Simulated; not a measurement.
# Au4Be4, r2SCAN: a self-consistent calculation at fixed positions

Program: an electronic-structure code (development build), plane waves with its own PAW datasets. The cell is strained, with displaced atoms. It was generated, and needn't be a real material.

## Input

Lengths are in Å, energies in eV and positions fractional. Keys for the starting density, mixing and convergence are left out.

```yaml
crystal:
  lattice:
    - [4.750694, 0.00383, -0.021853]
    - [0.00383, 4.703672, -0.011297]
    - [-0.021853, -0.011297, 4.709842]
  atoms:
    - { symbol: Au, position: [0.15315, 0.178498, 0.156802] }
    - { symbol: Au, position: [0.374941, 0.861835, 0.665046] }
    - { symbol: Au, position: [0.651592, 0.341498, 0.861994] }
    - { symbol: Au, position: [0.888812, 0.705561, 0.38157] }
    - { symbol: Be, position: [0.829309, 0.810838, 0.809288] }
    - { symbol: Be, position: [0.643208, 0.164778, 0.326687] }
    - { symbol: Be, position: [0.3576, 0.622726, 0.157589] }
    - { symbol: Be, position: [0.145418, 0.375384, 0.674734] }
kpoints:
  mp_grid: { grid: [4, 4, 4], shift: [0.5, 0.0, 0.5] }
magnetization:
  spin_polarized: false
scf:
  occupations: { method: fermi_dirac }
  lower_state_search: "off"
hamiltonian:
  pseudopotentials: { kind: paw }
  xc: r2scan
basis:
  ecutwfc: 500
```

## Result

- Free energy: -53027.5817 eV per cell, -6628.4477 eV per atom (its zero depends on the PAW datasets)
- Energy extrapolated to zero smearing: -53027.5539 eV per cell
- Valence electrons: 84
- k-points at the start of the run: 32
- Spin: not polarised

Electrons near each atom are the smooth valence density's integral over a sphere (radii in Å: Au 1.40, Be 1.31). The spheres may overlap, only waves up to 11 Å⁻¹ are summed, and the values aren't ionic charges.

| Atom | Electrons |
|---|---|
| Au 1 | 18.07 |
| Au 2 | 18.09 |
| Au 3 | 18.11 |
| Au 4 | 18.14 |
| Be 5 | 2.33 |
| Be 6 | 1.95 |
| Be 7 | 1.95 |
| Be 8 | 1.93 |

Long-wave Fourier components of the smooth valence density, as its integral over the cell times exp(-iG·r), in electrons:

| h k l | d, Å | Re | Im |
|---|---|---|---|
| 1 0 0 | 4.750 | 0.60 | -0.97 |
| 0 0 1 | 4.710 | -0.70 | 1.88 |
| 0 1 0 | 4.704 | 3.38 | -0.16 |
| 1 0 -1 | 3.360 | -0.08 | 24.2 |
| 1 1 0 | 3.345 | -3.31 | -14.8 |
| 1 -1 0 | 3.340 | 0.42 | -19.2 |
| 0 1 -1 | 3.336 | -1.32 | -25.8 |
| 1 0 1 | 3.329 | -6.91 | -25.2 |
| 0 1 1 | 3.320 | -5.03 | -26.7 |
| 1 1 -1 | 2.740 | 5.16 | -22.2 |
| 1 -1 -1 | 2.728 | 4.13 | 24.5 |
| 1 -1 1 | 2.720 | 7.30 | -21.8 |
| 1 1 1 | 2.715 | 15.4 | 14.3 |
| 2 0 0 | 2.375 | -4.82 | 0.92 |

This state isn't known to be the ground state.
